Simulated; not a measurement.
# Ta2O5, PBE with spin-orbit coupling: a self-consistent calculation at fixed positions

Program: an electronic-structure code (development build), plane waves with its own PAW datasets. The cell is strained, with displaced atoms. It was generated, and needn't be a real material.

## Input

Lengths are in Å, energies in eV and positions fractional. Keys for the starting density, mixing and convergence are left out.

```yaml
crystal:
  lattice:
    - [2.655613, 2.34704277, -0.00176016]
    - [2.5977551, -2.28270724, -0.03427523]
    - [1.87642386, -0.0159659, -5.52277687]
  atoms:
    - { symbol: Ta, position: [0.2038395, 0.22965801, 0.71136834] }
    - { symbol: Ta, position: [0.77424656, 0.8251722, 0.26521152] }
    - { symbol: O, position: [0.37939083, 0.02882355, 0.06309409] }
    - { symbol: O, position: [0.97053598, 0.65938814, 0.93976975] }
    - { symbol: O, position: [0.80730325, 0.41443146, 0.6609644] }
    - { symbol: O, position: [0.60005051, 0.21620017, 0.31706513] }
    - { symbol: O, position: [0.22245321, 0.79545759, 0.48994261] }
kpoints:
  mp_grid: { grid: [5, 5, 3], shift: [0.0, 0.5, 0.5] }
magnetization:
  noncollinear: true
  spin_orbit: true
scf:
  occupations: { method: fermi_dirac, width: 0.0144 }
hamiltonian:
  pseudopotentials: { kind: paw_fr }
  xc: pbe
basis:
  ecutwfc: 420
```

## Result

- Free energy: -22741.4584 eV per cell, -3248.7798 eV per atom (its zero depends on the PAW datasets)
- Energy extrapolated to zero smearing: -22741.4584 eV per cell
- Valence electrons: 56
- k-points at the start of the run: 38
- Spin: spinor wavefunctions, with every site's spin moment under 0.01 μB

Electrons near each atom are the smooth valence density's integral over a sphere (radii in Å: Ta 1.40, O 0.95). The spheres may overlap, only waves up to 11 Å⁻¹ are summed, and the values aren't ionic charges.

| Atom | Electrons |
|---|---|
| Ta 1 | 12.75 |
| Ta 2 | 13.24 |
| O 3 | 5.77 |
| O 4 | 5.75 |
| O 5 | 6.26 |
| O 6 | 6.39 |
| O 7 | 5.91 |

Long-wave Fourier components of the smooth valence density, as its integral over the cell times exp(-iG·r), in electrons:

| h k l | d, Å | Re | Im |
|---|---|---|---|
| 0 0 1 | 5.509 | -3.65 | -1.07 |
| 1 0 0 | 3.433 | 3.12 | 0.33 |
| 0 1 0 | 3.338 | 4.61 | 0.04 |
| 1 0 1 | 3.246 | 10.7 | 8.70 |
| 0 1 1 | 3.202 | 10.9 | -6.76 |
| 0 0 2 | 2.755 | -5.27 | -1.85 |
| 1 0 -1 | 2.666 | -7.75 | -7.86 |
| 1 1 1 | 2.605 | 0.83 | 0.74 |
| 0 1 -1 | 2.601 | -5.38 | 10.2 |
| 1 1 0 | 2.481 | -8.54 | 0.94 |
| 1 0 2 | 2.419 | -2.72 | -8.39 |
| 0 1 2 | 2.417 | -5.04 | 8.79 |
| 1 -1 0 | 2.314 | -3.60 | -10.5 |
| 1 1 2 | 2.246 | -4.53 | 1.15 |

This state isn't known to be the ground state.
